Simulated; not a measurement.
# Br8Au8, PBE: a self-consistent calculation at fixed positions

Program: an electronic-structure code (development build), plane waves with its own PAW datasets. The cell is a slab in vacuum. It was generated, and needn't be a real material.

## Input

Lengths are in Å, energies in eV and positions fractional. Keys for the starting density, mixing and convergence are left out.

```yaml
crystal:
  lattice:
    - [4.17863, 0.0, 0.0]
    - [0.14129, 12.421662, 0.0]
    - [0.0, 0.0, 21.50866805]
  atoms:
    - { symbol: Br, position: [0.266838, 0.916512, 0.44504057] }
    - { symbol: Br, position: [0.285597, 0.027209, 0.61366505] }
    - { symbol: Br, position: [0.255255, 0.365556, 0.34501952] }
    - { symbol: Br, position: [0.267004, 0.475069, 0.53010023] }
    - { symbol: Br, position: [0.746404, 0.694293, 0.37983019] }
    - { symbol: Br, position: [0.790631, 0.810076, 0.56652346] }
    - { symbol: Br, position: [0.753137, 0.244546, 0.46556326] }
    - { symbol: Br, position: [0.775528, 0.370219, 0.65498048] }
    - { symbol: Au, position: [0.01684, 0.040257, 0.36081013] }
    - { symbol: Au, position: [0.039503, 0.139289, 0.54668803] }
    - { symbol: Au, position: [0.523489, 0.591161, 0.45511063] }
    - { symbol: Au, position: [0.546665, 0.696924, 0.63680695] }
    - { symbol: Au, position: [0.545335, 0.091555, 0.45518247] }
    - { symbol: Au, position: [0.545228, 0.205761, 0.63824207] }
    - { symbol: Au, position: [0.998996, 0.530058, 0.36733654] }
    - { symbol: Au, position: [0.055769, 0.650466, 0.54617648] }
kpoints:
  mp_grid: { grid: [4, 2, 1], shift: [0.5, 0.5, 0.0] }
magnetization:
  spin_polarized: false
scf:
  occupations: { method: fermi_dirac }
hamiltonian:
  pseudopotentials: { kind: paw }
  xc: pbe
basis:
  ecutwfc: 420
```

## Result

- Free energy: -127455.9119 eV per cell, -7965.9945 eV per atom (its zero depends on the PAW datasets)
- Energy extrapolated to zero smearing: -127455.8586 eV per cell
- Valence electrons: 208
- k-points at the start of the run: 4
- Spin: not polarised

Electrons near each atom are the smooth valence density's integral over a sphere (radii in Å: Br 1.40, Au 1.40). The spheres may overlap, only waves up to 11 Å⁻¹ are summed, and the values aren't ionic charges.

| Atom | Electrons |
|---|---|
| Br 1 | 6.09 |
| Br 2 | 6.32 |
| Br 3 | 6.14 |
| Br 4 | 6.23 |
| Br 5 | 6.43 |
| Br 6 | 6.36 |
| Br 7 | 6.56 |
| Br 8 | 6.18 |
| Au 9 | 17.61 |
| Au 10 | 18.00 |
| Au 11 | 18.02 |
| Au 12 | 17.77 |
| Au 13 | 18.14 |
| Au 14 | 17.88 |
| Au 15 | 18.00 |
| Au 16 | 18.01 |

Long-wave Fourier components of the smooth valence density, as its integral over the cell times exp(-iG·r), in electrons:

| h k l | d, Å | Re | Im |
|---|---|---|---|
| 0 0 1 | 21.509 | -165 | 0.66 |
| 0 1 0 | 12.422 | -3.25 | -3.80 |
| 0 1 1 | 10.757 | 2.38 | 3.49 |
| 0 1 -1 | 10.757 | -0.72 | -2.31 |
| 0 0 2 | 10.754 | 68.3 | -0.80 |
| 0 1 2 | 8.130 | 2.43 | 0.80 |
| 0 1 -2 | 8.130 | 4.68 | 9.07 |
| 0 0 3 | 7.170 | 17.4 | 0.36 |
| 0 2 0 | 6.211 | 6.78 | -80.3 |
| 0 1 3 | 6.210 | -6.25 | -2.72 |
| 0 1 -3 | 6.210 | -3.14 | -8.17 |
| 0 2 1 | 5.967 | -3.36 | 26.7 |
| 0 2 -1 | 5.967 | -9.32 | 113 |
| 0 2 2 | 5.378 | 1.01 | 14.0 |

This state isn't known to be the ground state.
